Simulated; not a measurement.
# S4GeHgCu2, PBE: a self-consistent calculation at fixed positions

Program: an electronic-structure code (development build), plane waves with its own PAW datasets. The cell is strained, with displaced atoms. It was generated, and needn't be a real material.

## Input

Lengths are in Å, energies in eV and positions fractional. Keys for the starting density, mixing and convergence are left out.

```yaml
crystal:
  lattice:
    - [-0.055724, 5.390061, -0.067455]
    - [5.30144, -0.055724, -0.02109]
    - [2.643117, 2.731966, -5.12771]
  atoms:
    - { symbol: S, position: [0.422986, 0.407495, 0.71369] }
    - { symbol: S, position: [0.580066, 0.095795, 0.283199] }
    - { symbol: S, position: [0.848076, 0.83732, 0.76007] }
    - { symbol: S, position: [0.144723, 0.59945, 0.265969] }
    - { symbol: Ge, position: [0.5021, 0.524197, 0.972865] }
    - { symbol: Hg, position: [0.997247, 0.986034, 0.000192] }
    - { symbol: Cu, position: [0.718449, 0.252371, 0.51994] }
    - { symbol: Cu, position: [0.233128, 0.750598, 0.542291] }
kpoints:
  mp_grid: { grid: [4, 4, 4], shift: [0.5, 0.0, 0.5] }
magnetization:
  spin_polarized: false
scf:
  occupations: { method: fermi_dirac }
  lower_state_search: "off"
hamiltonian:
  pseudopotentials: { kind: paw }
  xc: pbe
basis:
  ecutwfc: 420
```

## Result

- Free energy: -34967.2695 eV per cell, -4370.9087 eV per atom (its zero depends on the PAW datasets)
- Energy extrapolated to zero smearing: -34967.2690 eV per cell
- Valence electrons: 96
- k-points at the start of the run: 32
- Spin: not polarised

Electrons near each atom are the smooth valence density's integral over a sphere (radii in Å: S 1.32, Ge 1.40, Hg 1.40, Cu 1.40). The spheres may overlap, only waves up to 11 Å⁻¹ are summed, and the values aren't ionic charges.

| Atom | Electrons |
|---|---|
| S 1 | 5.83 |
| S 2 | 5.58 |
| S 3 | 5.90 |
| S 4 | 5.50 |
| Ge 5 | 13.62 |
| Hg 6 | 18.77 |
| Cu 7 | 19.03 |
| Cu 8 | 19.20 |

Long-wave Fourier components of the smooth valence density, as its integral over the cell times exp(-iG·r), in electrons:

| h k l | d, Å | Re | Im |
|---|---|---|---|
| 0 0 1 | 5.082 | -7.21 | 8.54 |
| 1 0 1 | 4.811 | 7.32 | -1.31 |
| 0 1 1 | 4.716 | 1.71 | 1.36 |
| 1 0 0 | 4.711 | 0.56 | 0.40 |
| 0 1 0 | 4.684 | 3.17 | 4.53 |
| 1 -1 0 | 3.819 | -6.06 | -4.63 |
| 1 1 1 | 3.740 | -6.18 | 3.67 |
| 1 -1 1 | 3.071 | 52.5 | 11.7 |
| 1 1 2 | 3.046 | 50.4 | -14.8 |
| 1 -1 -1 | 3.036 | 49.1 | -1.33 |
| 1 1 0 | 2.979 | 49.4 | 13.4 |
| 1 0 2 | 2.901 | -1.74 | -1.18 |
| 0 1 2 | 2.866 | 6.47 | -1.74 |
| 0 1 -1 | 2.844 | 6.19 | 5.71 |

This state isn't known to be the ground state.
